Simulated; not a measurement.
# NiFe2, PBE: a self-consistent calculation at fixed positions

Program: an electronic-structure code (development build), plane waves with its own PAW datasets. The cell is a known structure type with other elements put in, at an estimated volume. It was generated, and needn't be a real material.

## Input

Lengths are in Å, energies in eV and positions fractional. Keys for the starting density, mixing and convergence are left out.

```yaml
crystal:
  lattice:
    - [2.5402124, 0.0, 0.0]
    - [-1.2701062, 2.19988847, 0.0]
    - [0.0, 0.0, 6.22209787]
  atoms:
    - { symbol: Ni, position: [0.0, 0.0, 0.0], spin: 1.45, spin_axis: [-0.4971, -0.82308, -0.27465] }
    - { symbol: Fe, position: [0.333333333, 0.666666667, 0.333333333], spin: 2.89, spin_axis: [-0.09391, -0.90215, -0.42107] }
    - { symbol: Fe, position: [0.666666667, 0.333333333, 0.666666667], spin: 2.89, spin_axis: [-0.74563, 0.36857, -0.55515] }
kpoints:
  mp_grid: { grid: [8, 8, 3], shift: [0.0, 0.0, 0.0] }
magnetization:
  noncollinear: true
  spin_orbit: false
scf:
  occupations: { method: fermi_dirac, width: 0.028 }
hamiltonian:
  pseudopotentials: { kind: paw }
  xc: pbe
basis:
  ecutwfc: 420
```

## Result

The moments were held by a constraint that the input above leaves out: spin_locking {"lock_directions": true}.

- Free energy: -14800.4404 eV per cell, -4933.4801 eV per atom (its zero depends on the PAW datasets)
- Energy extrapolated to zero smearing: -14800.4353 eV per cell
- Valence electrons: 50
- k-points at the start of the run: 45
- Spin: spinor wavefunctions
- Total spin moment of the cell: about (-2.3, -1.7, -2.5) μB

Electrons near each atom are the smooth valence density's integral over a sphere (radii in Å: Ni 1.38, Fe 1.40). The spheres may overlap, only waves up to 11 Å⁻¹ are summed, and the values aren't ionic charges. The spin moments are the program's own, under a smooth weight round each atom that overlaps its neighbours', so an atom can show some of a neighbour's spin and they needn't add up to the total.

| Atom | Electrons | Spin moment (x, y, z), μB |
|---|---|---|
| Ni 1 | 17.84 | -0.27, -0.43, -0.16 |
| Fe 2 | 15.91 | -0.23, -2.13, -1.00 |
| Fe 3 | 15.91 | -1.76, 0.86, -1.31 |

Long-wave Fourier components of the smooth valence density, as its integral over the cell times exp(-iG·r), in electrons:

| h k l | d, Å | Re | Im |
|---|---|---|---|
| 0 0 1 | 6.222 | 2.08 | 0.00 |
| 0 0 2 | 3.111 | 2.19 | 0.00 |
| 0 1 0 | 2.200 | 2.14 | 0.00 |
| 1 0 0 | 2.200 | 2.14 | 0.00 |
| 1 -1 0 | 2.200 | 2.14 | 0.00 |
| 0 1 1 | 2.074 | 28.0 | 0.00 |
| 0 1 -1 | 2.074 | 2.12 | 0.00 |
| 1 0 1 | 2.074 | 2.12 | 0.00 |
| 1 0 -1 | 2.074 | 28.0 | 0.00 |
| 1 -1 1 | 2.074 | 28.0 | 0.00 |
| 1 -1 -1 | 2.074 | 2.12 | 0.00 |
| 0 0 3 | 2.074 | 28.1 | 0.00 |
| 0 1 2 | 1.796 | 2.00 | 0.00 |
| 0 1 -2 | 1.796 | 24.4 | 0.00 |
